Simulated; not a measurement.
# PtSr6, PBEsol: a self-consistent calculation at fixed positions

Program: an electronic-structure code (development build), plane waves with its own PAW datasets. The cell is a crystal's, with a point defect. It was generated, and needn't be a real material.

## Input

Lengths are in Å, energies in eV and positions fractional. Keys for the starting density, mixing and convergence are left out.

```yaml
crystal:
  lattice:
    - [3.385423, 5.673566, -0.160443]
    - [-3.598773, 5.796744, -0.233892]
    - [0.13906, -4.034039, 6.73179]
  atoms:
    - { symbol: Pt, position: [0.012505, 0.99236, 0.008777] }
    - { symbol: Sr, position: [0.246247, 0.622316, 0.735147] }
    - { symbol: Sr, position: [0.849337, 0.232216, 0.739701] }
    - { symbol: Sr, position: [0.639662, 0.874888, 0.746247] }
    - { symbol: Sr, position: [0.773368, 0.366762, 0.276379] }
    - { symbol: Sr, position: [0.144667, 0.756077, 0.256263] }
    - { symbol: Sr, position: [0.374554, 0.112356, 0.247351] }
kpoints:
  mp_grid: { grid: [3, 3, 3], shift: [0.5, 0.0, 0.5] }
magnetization:
  spin_polarized: false
scf:
  occupations: { method: fermi_dirac, width: 0.0229 }
  lower_state_search: "off"
hamiltonian:
  pseudopotentials: { kind: paw }
  xc: pbesol
basis:
  ecutwfc: 420
```

## Result

- Free energy: -33336.4135 eV per cell, -4762.3448 eV per atom (its zero depends on the PAW datasets)
- Energy extrapolated to zero smearing: -33336.4065 eV per cell
- Valence electrons: 78
- k-points at the start of the run: 14
- Spin: not polarised

Electrons near each atom are the smooth valence density's integral over a sphere (radii in Å: Pt 1.40, Sr 1.40). The spheres may overlap, only waves up to 11 Å⁻¹ are summed, and the values aren't ionic charges.

| Atom | Electrons |
|---|---|
| Pt 1 | 17.39 |
| Sr 2 | 8.12 |
| Sr 3 | 8.11 |
| Sr 4 | 8.22 |
| Sr 5 | 8.12 |
| Sr 6 | 8.13 |
| Sr 7 | 8.27 |

Long-wave Fourier components of the smooth valence density, as its integral over the cell times exp(-iG·r), in electrons:

| h k l | d, Å | Re | Im |
|---|---|---|---|
| 0 0 1 | 6.588 | 13.2 | -0.83 |
| 0 1 0 | 5.708 | 17.5 | 0.88 |
| 1 0 0 | 5.598 | 15.7 | -0.68 |
| 1 1 -1 | 5.596 | 18.2 | 0.06 |
| 0 1 -1 | 5.285 | 22.3 | 2.27 |
| 1 0 -1 | 5.085 | 22.5 | -0.61 |
| 1 1 0 | 4.817 | 21.7 | 0.02 |
| 1 1 -2 | 3.868 | 6.08 | -0.18 |
| 1 0 1 | 3.747 | 6.15 | -2.92 |
| 0 1 1 | 3.736 | 9.47 | 0.01 |
| 1 -1 0 | 3.490 | -3.84 | -0.66 |
| 1 2 -1 | 3.399 | -2.21 | 0.10 |
| 0 1 -2 | 3.390 | 9.55 | 2.46 |
| 1 0 -2 | 3.306 | 13.4 | -0.13 |

This state isn't known to be the ground state.
